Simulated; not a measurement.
# ScO2Cu, PBE: a self-consistent calculation at fixed positions

Program: an electronic-structure code (development build), plane waves with its own PAW datasets. The cell is strained, with displaced atoms. It was generated, and needn't be a real material.

## Input

Lengths are in Å, energies in eV and positions fractional. Keys for the starting density, mixing and convergence are left out.

```yaml
crystal:
  lattice:
    - [1.621421, 2.812695, -0.004422]
    - [-1.628048, 2.816521, 0.002666]
    - [-1.638397, 0.938316, 5.766369]
  atoms:
    - { symbol: Sc, position: [0.530511, 0.9525, 0.517692] }
    - { symbol: O, position: [0.100975, 0.785805, 0.320449] }
    - { symbol: O, position: [0.904275, 0.210837, 0.688419] }
    - { symbol: Cu, position: [0.018708, 0.988799, 0.005219], spin: 1, spin_axis: [1.0, 0.0, 0.0] }
kpoints:
  mp_grid: { grid: [6, 7, 3], shift: [0.5, 0.0, 0.5] }
magnetization:
  noncollinear: true
  spin_orbit: false
  spin_spiral: { q: [0.0, 0.0, 0.0] }
scf:
  occupations: { method: fermi_dirac, width: 0.1135 }
hamiltonian:
  pseudopotentials: { kind: paw }
  xc: pbe
basis:
  ecutwfc: 420
```

## Result

- Free energy: -9900.2799 eV per cell, -2475.0700 eV per atom (its zero depends on the PAW datasets)
- Energy extrapolated to zero smearing: -9900.2799 eV per cell
- Valence electrons: 42
- k-points at the start of the run: 63
- Spin: spinor wavefunctions, with every site's spin moment under 0.01 μB

Electrons near each atom are the smooth valence density's integral over a sphere (radii in Å: Sc 1.40, O 0.95, Cu 1.40). The spheres may overlap, only waves up to 11 Å⁻¹ are summed, and the values aren't ionic charges.

| Atom | Electrons |
|---|---|
| Sc 1 | 9.88 |
| O 2 | 5.73 |
| O 3 | 5.77 |
| Cu 4 | 19.04 |

Long-wave Fourier components of the smooth valence density, as its integral over the cell times exp(-iG·r), in electrons:

| h k l | d, Å | Re | Im |
|---|---|---|---|
| 0 0 1 | 5.763 | 3.93 | 0.53 |
| 0 0 2 | 2.881 | 14.4 | -1.95 |
| 0 1 1 | 2.782 | 15.0 | -0.69 |
| 1 1 0 | 2.778 | 14.6 | -1.34 |
| 1 0 0 | 2.773 | 15.1 | -0.62 |
| 1 0 -1 | 2.677 | 21.0 | -1.61 |
| 1 1 1 | 2.676 | 21.8 | -1.19 |
| 0 1 0 | 2.676 | 21.0 | 2.64 |
| 0 1 2 | 2.364 | 11.3 | 0.76 |
| 1 1 -1 | 2.359 | 11.0 | 0.75 |
| 1 0 1 | 2.352 | 11.1 | -3.12 |
| 1 0 -2 | 2.186 | 0.91 | -1.06 |
| 1 1 2 | 2.182 | 0.76 | -0.41 |
| 0 1 -1 | 2.180 | 1.20 | -0.82 |

This state isn't known to be the ground state.
